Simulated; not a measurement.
# ZrGaNi2, a composed functional: a self-consistent calculation at fixed positions

Program: an electronic-structure code (development build), plane waves with its own PAW datasets. The cell matches entry 1522464 of the Crystallography Open Database, at 1.048 times its volume per atom.

## Input

Lengths are in Å, energies in eV and positions fractional. Keys for the starting density, mixing and convergence are left out.

```yaml
crystal:
  lattice:
    - [0.0, 3.09915565, 3.09915565]
    - [3.09915565, 0.0, 3.09915565]
    - [3.09915565, 3.09915565, 0.0]
  atoms:
    - { symbol: Zr, position: [0.5, 0.5, 0.5] }
    - { symbol: Ga, position: [0.0, 0.0, 0.0] }
    - { symbol: Ni, position: [0.25, 0.25, 0.25] }
    - { symbol: Ni, position: [0.75, 0.75, 0.75] }
kpoints:
  mp_grid: { grid: [5, 5, 5], shift: [0.0, 0.0, 0.0] }
magnetization:
  spin_polarized: false
scf:
  occupations: { method: fermi_dirac }
  lower_state_search: "off"
hamiltonian:
  pseudopotentials: { kind: paw }
  xc: { exchange: rpbe, correlation: none }
basis:
  ecutwfc: 420
```

## Result

- Free energy: -19500.8972 eV per cell, -4875.2243 eV per atom (its zero depends on the PAW datasets)
- Energy extrapolated to zero smearing: -19500.8398 eV per cell
- Valence electrons: 61
- k-points at the start of the run: 10
- Spin: not polarised

Electrons near each atom are the smooth valence density's integral over a sphere (radii in Å: Zr 1.40, Ga 1.40, Ni 1.38). The spheres may overlap, only waves up to 11 Å⁻¹ are summed, and the values aren't ionic charges.

| Atom | Electrons |
|---|---|
| Zr 1 | 10.07 |
| Ga 2 | 12.10 |
| Ni 3 | 17.72 |
| Ni 4 | 17.72 |

Long-wave Fourier components of the smooth valence density, as its integral over the cell times exp(-iG·r), in electrons:

| h k l | d, Å | Re | Im |
|---|---|---|---|
| 0 0 1 | 3.579 | 2.83 | 0.00 |
| 0 1 0 | 3.579 | 2.83 | 0.00 |
| 1 0 0 | 3.579 | 2.83 | 0.00 |
| 1 1 1 | 3.579 | 2.83 | 0.00 |
| 0 1 1 | 3.099 | -12.3 | 0.00 |
| 1 0 1 | 3.099 | -12.3 | 0.00 |
| 1 1 0 | 3.099 | -12.3 | 0.00 |
| 0 1 -1 | 2.191 | 33.6 | 0.00 |
| 1 0 -1 | 2.191 | 33.6 | 0.00 |
| 1 1 2 | 2.191 | 33.6 | 0.00 |
| 1 2 1 | 2.191 | 33.6 | 0.00 |
| 1 -1 0 | 2.191 | 33.6 | 0.00 |
| 2 1 1 | 2.191 | 33.6 | 0.00 |
| 0 1 2 | 1.869 | 3.82 | 0.00 |

This state isn't known to be the ground state.
